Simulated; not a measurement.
# C2PH4, r2SCAN50: a self-consistent calculation at fixed positions

Program: an electronic-structure code (development build), plane waves with its own PAW datasets. The system is an isolated atom, molecule or cluster in a periodic box.

## Input

Lengths are in Å, energies in eV and positions fractional. Keys for the starting density, mixing and convergence are left out.

```yaml
crystal:
  lattice:
    - [11.330616, 0.0, 0.0]
    - [0.0, 11.298959, 0.0]
    - [0.0, 0.0, 10.517821]
  atoms:
    - { symbol: C, position: [0.533089817, 0.547754401, 0.487888368] }
    - { symbol: C, position: [0.410448619, 0.607914621, 0.454353754], spin: 1.0 }
    - { symbol: P, position: [0.539239657, 0.414021257, 0.558188929] }
    - { symbol: H, position: [0.603999276, 0.592724421, 0.470913116] }
    - { symbol: H, position: [0.362551611, 0.626605992, 0.543665055] }
    - { symbol: H, position: [0.357084338, 0.53405231, 0.41063226] }
    - { symbol: H, position: [0.642915662, 0.373394008, 0.58936774] }
kpoints:
  mp_grid: { grid: [1, 1, 1], shift: [0, 0, 0] }
magnetization:
  spin_polarized: true
scf:
  occupations: { method: fermi_dirac, width: 0.0276 }
hamiltonian:
  pseudopotentials: { kind: paw }
  xc: r2scan50
basis:
  ecutwfc: 500
```

## Result

- Free energy: -1321.1015 eV per cell, -188.7288 eV per atom (its zero depends on the PAW datasets)
- Valence electrons: 17
- k-points at the start of the run: 1
- Spin: collinear
- Total spin moment of the cell: about 1.0 μB

Electrons near each atom are the smooth valence density's integral over a sphere (radii in Å: C 1.06, P 1.39, H 0.66). The spheres may overlap, only waves up to 11 Å⁻¹ are summed, and the values aren't ionic charges. The spin moments are the program's own, from other spheres that don't overlap.

| Atom | Electrons | Spin moment, μB |
|---|---|---|
| C 1 | 4.36 | -0.05 |
| C 2 | 4.07 | 0.20 |
| P 3 | 5.14 | 0.03 |
| H 4 | 1.05 | 0.01 |
| H 5 | 0.85 | 0.00 |
| H 6 | 0.83 | -0.01 |
| H 7 | 0.84 | 0.00 |

Long-wave Fourier components of the smooth valence density, as its integral over the cell times exp(-iG·r), in electrons:

| h k l | d, Å | Re | Im |
|---|---|---|---|
| 1 0 0 | 11.331 | -14.2 | -0.34 |
| 0 1 0 | 11.299 | -13.7 | 1.82 |
| 0 0 1 | 10.518 | -15.2 | 0.36 |
| 1 1 0 | 8.001 | 13.9 | -1.23 |
| 1 -1 0 | 8.001 | 9.17 | 1.50 |
| 1 0 1 | 7.709 | 11.4 | -0.05 |
| 1 0 -1 | 7.709 | 14.1 | 0.70 |
| 0 1 1 | 7.699 | 14.2 | -2.07 |
| 0 1 -1 | 7.699 | 10.4 | -1.77 |
| 1 1 1 | 6.368 | -13.0 | 1.71 |
| 1 1 -1 | 6.368 | -11.9 | 0.99 |
| 1 -1 1 | 6.368 | -5.71 | -1.51 |
| 1 -1 -1 | 6.368 | -10.9 | -1.63 |
| 2 0 0 | 5.665 | 7.74 | 0.07 |

This state isn't known to be the ground state.
